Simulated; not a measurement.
# In2, PBEsol: a self-consistent calculation at fixed positions

Program: an electronic-structure code (development build), plane waves with its own PAW datasets. The cell is strained, with displaced atoms. It was generated, and needn't be a real material.

## Input

Lengths are in Å, energies in eV and positions fractional. Keys for the starting density, mixing and convergence are left out.

```yaml
crystal:
  lattice:
    - [-4.661233, -0.024909, 5.00905]
    - [2.295876, -2.32103, 2.483812]
    - [2.310658, 2.325686, 2.474401]
  atoms:
    - { symbol: In, position: [0.992308, 0.999784, 0.993257] }
    - { symbol: In, position: [0.506599, 0.494339, 0.488428] }
kpoints:
  mp_grid: { grid: [3, 5, 5], shift: [0.5, 0.0, 0.0] }
magnetization:
  spin_polarized: false
scf:
  occupations: { method: fermi_dirac }
  lower_state_search: "off"
hamiltonian:
  pseudopotentials: { kind: paw }
  xc: pbesol
basis:
  ecutwfc: 420
```

## Result

- Free energy: -11049.0071 eV per cell, -5524.5036 eV per atom (its zero depends on the PAW datasets)
- Energy extrapolated to zero smearing: -11048.9739 eV per cell
- Valence electrons: 26
- k-points at the start of the run: 38
- Spin: not polarised

Electrons near each atom are the smooth valence density's integral over a sphere (radii in Å: In 1.40). The spheres may overlap, only waves up to 11 Å⁻¹ are summed, and the values aren't ionic charges.

| Atom | Electrons |
|---|---|
| In 1 | 11.19 |
| In 2 | 11.19 |

Long-wave Fourier components of the smooth valence density, as its integral over the cell times exp(-iG·r), in electrons:

| h k l | d, Å | Re | Im |
|---|---|---|---|
| 1 0 0 | 6.824 | 0.00 | 1.03 |
| 0 0 1 | 3.831 | 0.02 | -0.27 |
| 0 1 0 | 3.824 | 0.01 | -0.31 |
| 2 0 0 | 3.412 | 16.5 | 0.11 |
| 1 1 0 | 3.405 | 16.6 | 0.36 |
| 1 0 1 | 3.392 | 16.5 | 1.01 |
| 0 1 1 | 3.375 | 16.4 | 1.25 |
| 1 0 -1 | 3.292 | 16.1 | -0.87 |
| 1 -1 0 | 3.271 | 16.1 | -0.24 |
| 1 1 1 | 3.116 | -0.02 | 0.19 |
| 1 -1 -1 | 2.942 | 0.08 | 1.13 |
| 2 1 0 | 2.608 | -0.02 | 0.96 |
| 2 0 1 | 2.594 | -0.06 | 0.97 |
| 2 0 -1 | 2.505 | 0.07 | 1.32 |

This state isn't known to be the ground state.
